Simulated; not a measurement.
# Li8Pb3, PBE: a self-consistent calculation at fixed positions

Program: an electronic-structure code (development build), plane waves with its own PAW datasets. The cell is strained, with displaced atoms. It was generated, and needn't be a real material.

## Input

Lengths are in Å, energies in eV and positions fractional. Keys for the starting density, mixing and convergence are left out.

```yaml
crystal:
  lattice:
    - [-0.026332, 4.597879, -0.104341]
    - [4.084769, -2.321745, 0.078425]
    - [2.645885, 0.219114, -11.098971]
  atoms:
    - { symbol: Li, position: [0.181738, 0.366971, 0.453316] }
    - { symbol: Li, position: [0.814345, 0.629495, 0.551398] }
    - { symbol: Li, position: [0.079137, 0.167125, 0.730887] }
    - { symbol: Li, position: [0.917914, 0.828511, 0.277466] }
    - { symbol: Pb, position: [0.459341, 0.894851, 0.638316] }
    - { symbol: Pb, position: [0.549902, 0.103541, 0.36472] }
    - { symbol: Pb, position: [0.996656, 0.996659, 0.999563] }
    - { symbol: Li, position: [0.270681, 0.544766, 0.181184] }
    - { symbol: Li, position: [0.73159, 0.461056, 0.815293] }
    - { symbol: Li, position: [0.368839, 0.7164, 0.910308] }
    - { symbol: Li, position: [0.619591, 0.254941, 0.089854] }
kpoints:
  mp_grid: { grid: [5, 5, 2], shift: [0.5, 0.5, 0.0] }
magnetization:
  spin_polarized: false
scf:
  occupations: { method: fermi_dirac }
  lower_state_search: "off"
hamiltonian:
  pseudopotentials: { kind: paw }
  xc: pbe
basis:
  ecutwfc: 420
```

## Result

- Free energy: -37360.1501 eV per cell, -3396.3773 eV per atom (its zero depends on the PAW datasets)
- Energy extrapolated to zero smearing: -37360.1060 eV per cell
- Valence electrons: 66
- k-points at the start of the run: 26
- Spin: not polarised

Electrons near each atom are the smooth valence density's integral over a sphere (radii in Å: Li 1.40, Pb 1.40). The spheres may overlap, only waves up to 11 Å⁻¹ are summed, and the values aren't ionic charges.

| Atom | Electrons |
|---|---|
| Li 1 | 2.67 |
| Li 2 | 2.68 |
| Li 3 | 2.70 |
| Li 4 | 2.69 |
| Pb 5 | 12.13 |
| Pb 6 | 12.13 |
| Pb 7 | 12.12 |
| Li 8 | 2.51 |
| Li 9 | 2.53 |
| Li 10 | 2.69 |
| Li 11 | 2.68 |

Long-wave Fourier components of the smooth valence density, as its integral over the cell times exp(-iG·r), in electrons:

| h k l | d, Å | Re | Im |
|---|---|---|---|
| 0 0 1 | 11.108 | -3.16 | 0.33 |
| 0 0 2 | 5.554 | 6.26 | 0.19 |
| 0 1 1 | 4.035 | -7.35 | 0.03 |
| 1 -1 0 | 4.013 | -6.12 | 0.74 |
| 0 1 0 | 3.966 | 19.3 | 0.31 |
| 1 0 0 | 3.940 | -6.74 | 0.68 |
| 1 0 1 | 3.902 | 19.0 | -0.46 |
| 1 -1 -1 | 3.869 | 20.4 | -0.42 |
| 0 0 3 | 3.703 | 19.5 | -0.53 |
| 1 -1 1 | 3.685 | 11.6 | 0.14 |
| 0 1 2 | 3.640 | 13.7 | -0.10 |
| 1 0 -1 | 3.550 | 12.6 | -0.29 |
| 0 1 -1 | 3.493 | 6.63 | 0.32 |
| 1 0 2 | 3.468 | 4.53 | 0.46 |

This state isn't known to be the ground state.
